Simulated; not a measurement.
# Ge2Cl6Rb2, PBE: a self-consistent calculation at fixed positions

Program: an electronic-structure code (development build), plane waves with its own PAW datasets. The cell is strained, with displaced atoms. It was generated, and needn't be a real material.

## Input

Lengths are in Å, energies in eV and positions fractional. Keys for the starting density, mixing and convergence are left out.

```yaml
crystal:
  lattice:
    - [7.976278, -0.064934, 0.02093]
    - [-0.056423, 7.087865, 0.04271]
    - [-1.614772, 0.047512, 5.438237]
  atoms:
    - { symbol: Ge, position: [0.098296, 0.211334, 0.081875] }
    - { symbol: Ge, position: [0.869451, 0.773904, 0.928069] }
    - { symbol: Cl, position: [0.110648, 0.209976, 0.673988] }
    - { symbol: Cl, position: [0.872722, 0.765083, 0.330148] }
    - { symbol: Cl, position: [0.320618, 0.008648, 0.161687] }
    - { symbol: Cl, position: [0.672627, 0.53862, 0.79852] }
    - { symbol: Cl, position: [0.682793, 0.99183, 0.782736] }
    - { symbol: Cl, position: [0.277757, 0.474992, 0.211234] }
    - { symbol: Rb, position: [0.709958, 0.218345, 0.315044] }
    - { symbol: Rb, position: [0.292591, 0.783894, 0.634141] }
kpoints:
  mp_grid: { grid: [3, 3, 4], shift: [0.0, 0.5, 0.5] }
magnetization:
  spin_polarized: false
scf:
  occupations: { method: fermi_dirac, width: 0.0518 }
  lower_state_search: "off"
hamiltonian:
  pseudopotentials: { kind: paw }
  xc: pbe
basis:
  ecutwfc: 420
```

## Result

- Free energy: -21614.2925 eV per cell, -2161.4292 eV per atom (its zero depends on the PAW datasets)
- Energy extrapolated to zero smearing: -21614.2925 eV per cell
- Valence electrons: 88
- k-points at the start of the run: 18
- Spin: not polarised

Electrons near each atom are the smooth valence density's integral over a sphere (radii in Å: Ge 1.40, Cl 1.28, Rb 1.40). The spheres may overlap, only waves up to 11 Å⁻¹ are summed, and the values aren't ionic charges.

| Atom | Electrons |
|---|---|
| Ge 1 | 12.83 |
| Ge 2 | 13.07 |
| Cl 3 | 6.23 |
| Cl 4 | 6.25 |
| Cl 5 | 6.28 |
| Cl 6 | 6.25 |
| Cl 7 | 6.33 |
| Cl 8 | 6.22 |
| Rb 9 | 7.45 |
| Rb 10 | 7.45 |

Long-wave Fourier components of the smooth valence density, as its integral over the cell times exp(-iG·r), in electrons:

| h k l | d, Å | Re | Im |
|---|---|---|---|
| 1 0 0 | 7.652 | 15.4 | 1.87 |
| 0 1 0 | 7.087 | 10.4 | 0.92 |
| 0 0 1 | 5.442 | 16.1 | -1.09 |
| 1 -1 0 | 5.231 | 16.1 | 1.95 |
| 1 0 -1 | 5.178 | 20.2 | 4.13 |
| 1 1 0 | 5.169 | -9.70 | -2.43 |
| 0 1 1 | 4.342 | -10.7 | -0.31 |
| 0 1 -1 | 4.291 | 16.2 | -1.89 |
| 1 -1 -1 | 4.221 | 17.8 | -3.28 |
| 1 1 -1 | 4.142 | -17.9 | -1.53 |
| 1 0 1 | 3.941 | 1.96 | -0.46 |
| 2 0 0 | 3.826 | -18.6 | -1.25 |
| 2 0 -1 | 3.652 | -2.01 | -0.48 |
| 0 2 0 | 3.543 | -19.9 | -3.63 |

This state isn't known to be the ground state.
